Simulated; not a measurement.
# PbCoF3, HSE06: a self-consistent calculation at fixed positions

Program: an electronic-structure code (development build), plane waves with its own PAW datasets. The cell is a known structure type with other elements put in, at an estimated volume. It was generated, and needn't be a real material.

## Input

Lengths are in Å, energies in eV and positions fractional. Keys for the starting density, mixing and convergence are left out.

```yaml
crystal:
  lattice:
    - [4.10641432, 0.0, 0.0]
    - [0.0, 4.10641432, 0.0]
    - [0.0, 0.0, 4.10641432]
  atoms:
    - { symbol: Pb, position: [0.0, 0.0, 0.0], spin: 0.0 }
    - { symbol: Co, position: [0.5, 0.5, 0.5], spin: 3.0 }
    - { symbol: F, position: [0.0, 0.5, 0.5], spin: 0.0 }
    - { symbol: F, position: [0.5, 0.0, 0.5], spin: 0.0 }
    - { symbol: F, position: [0.5, 0.5, 0.0], spin: 0.0 }
kpoints:
  mp_grid: { grid: [3, 3, 3], shift: [0, 0, 0] }
magnetization:
  spin_polarized: true
scf:
  occupations: { method: fermi_dirac }
hamiltonian:
  pseudopotentials: { kind: paw }
  xc: hse06
basis:
  ecutwfc: 420
```

## Result

The hybrid ran on the mesh above. Its free energy and density were then corrected to a 5×5×5 mesh, by adding the change that a PBE run showed between the two meshes.

- Free energy: -19459.1951 eV per cell, -3891.8390 eV per atom (its zero depends on the PAW datasets)
- Valence electrons: 52
- Spin: collinear
- Total spin moment of the cell: about 2.6 μB

Electrons near each atom are the smooth valence density's integral over a sphere (radii in Å: Pb 1.40, Co 1.39, F 0.96). The spheres may overlap, only waves up to 11 Å⁻¹ are summed, and the values aren't ionic charges. The spin moments are the program's own, from other spheres that don't overlap.

| Atom | Electrons | Spin moment, μB |
|---|---|---|
| Pb 1 | 11.75 | -0.14 |
| Co 2 | 16.37 | 2.60 |
| F 3 | 6.74 | 0.04 |
| F 4 | 6.74 | 0.04 |
| F 5 | 6.74 | 0.04 |

Long-wave Fourier components of the smooth valence density, as its integral over the cell times exp(-iG·r), in electrons:

| h k l | d, Å | Re | Im |
|---|---|---|---|
| 0 0 1 | 4.106 | -10.6 | 0.00 |
| 0 1 0 | 4.106 | -10.6 | 0.00 |
| 1 0 0 | 4.106 | -10.6 | 0.00 |
| 0 1 1 | 2.904 | 14.0 | 0.00 |
| 0 1 -1 | 2.904 | 14.0 | 0.00 |
| 1 0 1 | 2.904 | 14.0 | 0.00 |
| 1 0 -1 | 2.904 | 14.0 | 0.00 |
| 1 1 0 | 2.904 | 14.0 | 0.00 |
| 1 -1 0 | 2.904 | 14.0 | 0.00 |
| 1 1 1 | 2.371 | 8.85 | 0.00 |
| 1 1 -1 | 2.371 | 8.85 | 0.00 |
| 1 -1 1 | 2.371 | 8.85 | 0.00 |
| 1 -1 -1 | 2.371 | 8.79 | 0.00 |
| 0 0 2 | 2.053 | 26.7 | 0.00 |

This state isn't known to be the ground state. A hybrid can settle in a wrong state on a partly filled d or f shell, so these values are doubtful.
